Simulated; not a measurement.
# Sr4Pt12Al8, r2SCAN: a self-consistent calculation at fixed positions

Program: an electronic-structure code (development build), plane waves with its own PAW datasets. The cell is strained, with displaced atoms. It was generated, and needn't be a real material.

## Input

Lengths are in Å, energies in eV and positions fractional. Keys for the starting density, mixing and convergence are left out.

```yaml
crystal:
  lattice:
    - [8.582664, 5.032152, 3.914281]
    - [-2.78987, 4.792131, 4.061657]
    - [2.688533, -4.770269, 3.960434]
  atoms:
    - { symbol: Sr, position: [0.031229, 0.003865, 0.000992] }
    - { symbol: Sr, position: [0.004863, 0.492835, 0.494322] }
    - { symbol: Sr, position: [0.501978, 0.527002, 0.013865] }
    - { symbol: Sr, position: [0.502659, 0.016717, 0.482496] }
    - { symbol: Pt, position: [0.236003, 0.963672, 0.255537] }
    - { symbol: Pt, position: [0.213825, 0.552583, 0.75842] }
    - { symbol: Pt, position: [0.761143, 0.522136, 0.250314] }
    - { symbol: Pt, position: [0.705417, 0.026221, 0.791116] }
    - { symbol: Pt, position: [0.277353, 0.266356, 0.995016] }
    - { symbol: Pt, position: [0.238599, 0.778338, 0.500897] }
    - { symbol: Pt, position: [0.780763, 0.709304, 0.979077] }
    - { symbol: Pt, position: [0.745813, 0.25682, 0.489497] }
    - { symbol: Pt, position: [0.025252, 0.47485, 0.983177] }
    - { symbol: Pt, position: [0.008003, 0.998444, 0.521222] }
    - { symbol: Pt, position: [0.475166, 0.998833, 0.965937] }
    - { symbol: Pt, position: [0.503484, 0.464921, 0.456835] }
    - { symbol: Al, position: [0.324797, 0.33379, 0.302374] }
    - { symbol: Al, position: [0.274192, 0.858821, 0.862704] }
    - { symbol: Al, position: [0.82482, 0.829037, 0.379767] }
    - { symbol: Al, position: [0.821605, 0.350777, 0.849403] }
    - { symbol: Al, position: [0.186149, 0.664276, 0.154756] }
    - { symbol: Al, position: [0.189656, 0.165728, 0.624193] }
    - { symbol: Al, position: [0.673664, 0.160339, 0.181945] }
    - { symbol: Al, position: [0.674422, 0.649187, 0.641174] }
kpoints:
  mp_grid: { grid: [2, 3, 3], shift: [0.0, 0.5, 0.5] }
magnetization:
  spin_polarized: false
scf:
  occupations: { method: fermi_dirac, width: 0.018 }
  lower_state_search: "off"
hamiltonian:
  pseudopotentials: { kind: paw }
  xc: r2scan
basis:
  ecutwfc: 500
```

## Result

- Free energy: -169002.1034 eV per cell, -7041.7543 eV per atom (its zero depends on the PAW datasets)
- Energy extrapolated to zero smearing: -169002.0986 eV per cell
- Valence electrons: 280
- k-points at the start of the run: 10
- Spin: not polarised

Electrons near each atom are the smooth valence density's integral over a sphere (radii in Å: Sr 1.40, Pt 1.40, Al 1.40). The spheres may overlap, only waves up to 11 Å⁻¹ are summed, and the values aren't ionic charges.

| Atom | Electrons |
|---|---|
| Sr 1 | 8.20 |
| Sr 2 | 8.09 |
| Sr 3 | 8.07 |
| Sr 4 | 8.08 |
| Pt 5 | 17.60 |
| Pt 6 | 17.35 |
| Pt 7 | 17.32 |
| Pt 8 | 17.14 |
| Pt 9 | 17.41 |
| Pt 10 | 17.49 |
| Pt 11 | 17.20 |
| Pt 12 | 17.19 |
| Pt 13 | 17.14 |
| Pt 14 | 17.12 |
| Pt 15 | 17.19 |
| Pt 16 | 17.07 |
| Al 17 | 2.69 |
| Al 18 | 2.83 |
| Al 19 | 2.40 |
| Al 20 | 2.57 |
| Al 21 | 3.02 |
| Al 22 | 2.65 |
| Al 23 | 2.59 |
| Al 24 | 2.46 |

Long-wave Fourier components of the smooth valence density, as its integral over the cell times exp(-iG·r), in electrons:

| h k l | d, Å | Re | Im |
|---|---|---|---|
| 1 0 0 | 9.986 | 3.10 | -8.28 |
| 0 1 0 | 6.237 | -2.64 | 1.79 |
| 1 1 0 | 6.194 | 1.80 | 0.00 |
| 0 0 1 | 6.155 | 4.14 | 1.47 |
| 1 0 1 | 6.086 | -0.77 | 0.33 |
| 0 1 -1 | 5.510 | -5.17 | -5.69 |
| 2 0 0 | 4.993 | -35.7 | -13.7 |
| 1 1 -1 | 4.838 | -36.8 | 12.9 |
| 1 -1 1 | 4.810 | -33.9 | -7.41 |
| 1 -1 0 | 4.693 | -15.5 | -18.7 |
| 1 0 -1 | 4.670 | -2.33 | -6.40 |
| 2 1 0 | 4.638 | 4.72 | -14.8 |
| 2 0 1 | 4.580 | 8.97 | 13.7 |
| 1 1 1 | 4.010 | -123 | -8.23 |

This state isn't known to be the ground state.
